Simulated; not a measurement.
# Cu2O4Ga2Ni, BLYP: a self-consistent calculation at fixed positions

Program: an electronic-structure code (development build), plane waves with its own PAW datasets. The cell is a crystal's, with a point defect. It was generated, and needn't be a real material.

## Input

Lengths are in Å, energies in eV and positions fractional. Keys for the starting density, mixing and convergence are left out.

```yaml
crystal:
  lattice:
    - [1.581829, 2.736729, -0.003471]
    - [-1.577579, 2.734276, 0.000584]
    - [-0.015411, -0.006334, 11.96108]
  atoms:
    - { symbol: Cu, position: [0.305269, 0.320641, 0.253317] }
    - { symbol: Cu, position: [0.721571, 0.652136, 0.753488] }
    - { symbol: O, position: [0.31728, 0.371435, 0.08596] }
    - { symbol: O, position: [0.623268, 0.656227, 0.580606] }
    - { symbol: O, position: [0.373401, 0.329635, 0.413869] }
    - { symbol: O, position: [0.672623, 0.698347, 0.907706] }
    - { symbol: Ga, position: [0.928835, 0.970253, 0.00813] }
    - { symbol: Ga, position: [0.959381, 0.064433, 0.488413] }
    - { symbol: Ni, position: [0.654915, 0.67618, 0.091162] }
kpoints:
  mp_grid: { grid: [7, 7, 2], shift: [0.0, 0.0, 0.5] }
magnetization:
  spin_polarized: false
scf:
  occupations: { method: fermi_dirac }
  lower_state_search: "off"
hamiltonian:
  pseudopotentials: { kind: paw }
  xc: blyp
total_charge: -1
basis:
  ecutwfc: 420
```

## Result

- Free energy: -28959.4491 eV per cell, -3217.7166 eV per atom (its zero depends on the PAW datasets)
- Energy extrapolated to zero smearing: -28959.4228 eV per cell
- Valence electrons: 107
- k-points at the start of the run: 49
- Spin: not polarised

Electrons near each atom are the smooth valence density's integral over a sphere (radii in Å: Cu 1.40, O 0.95, Ga 1.40, Ni 1.38). The spheres may overlap, only waves up to 11 Å⁻¹ are summed, and the values aren't ionic charges.

| Atom | Electrons |
|---|---|
| Cu 1 | 18.78 |
| Cu 2 | 18.69 |
| O 3 | 6.06 |
| O 4 | 5.68 |
| O 5 | 5.79 |
| O 6 | 5.75 |
| Ga 7 | 14.18 |
| Ga 8 | 12.70 |
| Ni 9 | 20.00 |

Long-wave Fourier components of the smooth valence density, as its integral over the cell times exp(-iG·r), in electrons:

| h k l | d, Å | Re | Im |
|---|---|---|---|
| 0 0 1 | 11.961 | 14.6 | -11.1 |
| 0 0 2 | 5.981 | 5.06 | -12.8 |
| 0 0 3 | 3.987 | -3.26 | -18.8 |
| 0 0 4 | 2.990 | 27.5 | -12.8 |
| 1 0 0 | 2.738 | -8.20 | 17.2 |
| 1 1 0 | 2.736 | -17.0 | -6.98 |
| 0 1 0 | 2.734 | -12.1 | 9.54 |
| 1 0 -1 | 2.670 | 22.6 | 5.94 |
| 1 1 -1 | 2.667 | -30.0 | -4.75 |
| 1 0 1 | 2.667 | -31.6 | 16.0 |
| 0 1 1 | 2.666 | -28.8 | 16.7 |
| 1 1 1 | 2.666 | 12.3 | -0.82 |
| 0 1 -1 | 2.664 | 20.6 | 15.2 |
| 1 0 -2 | 2.492 | 6.89 | 2.95 |

This state isn't known to be the ground state.
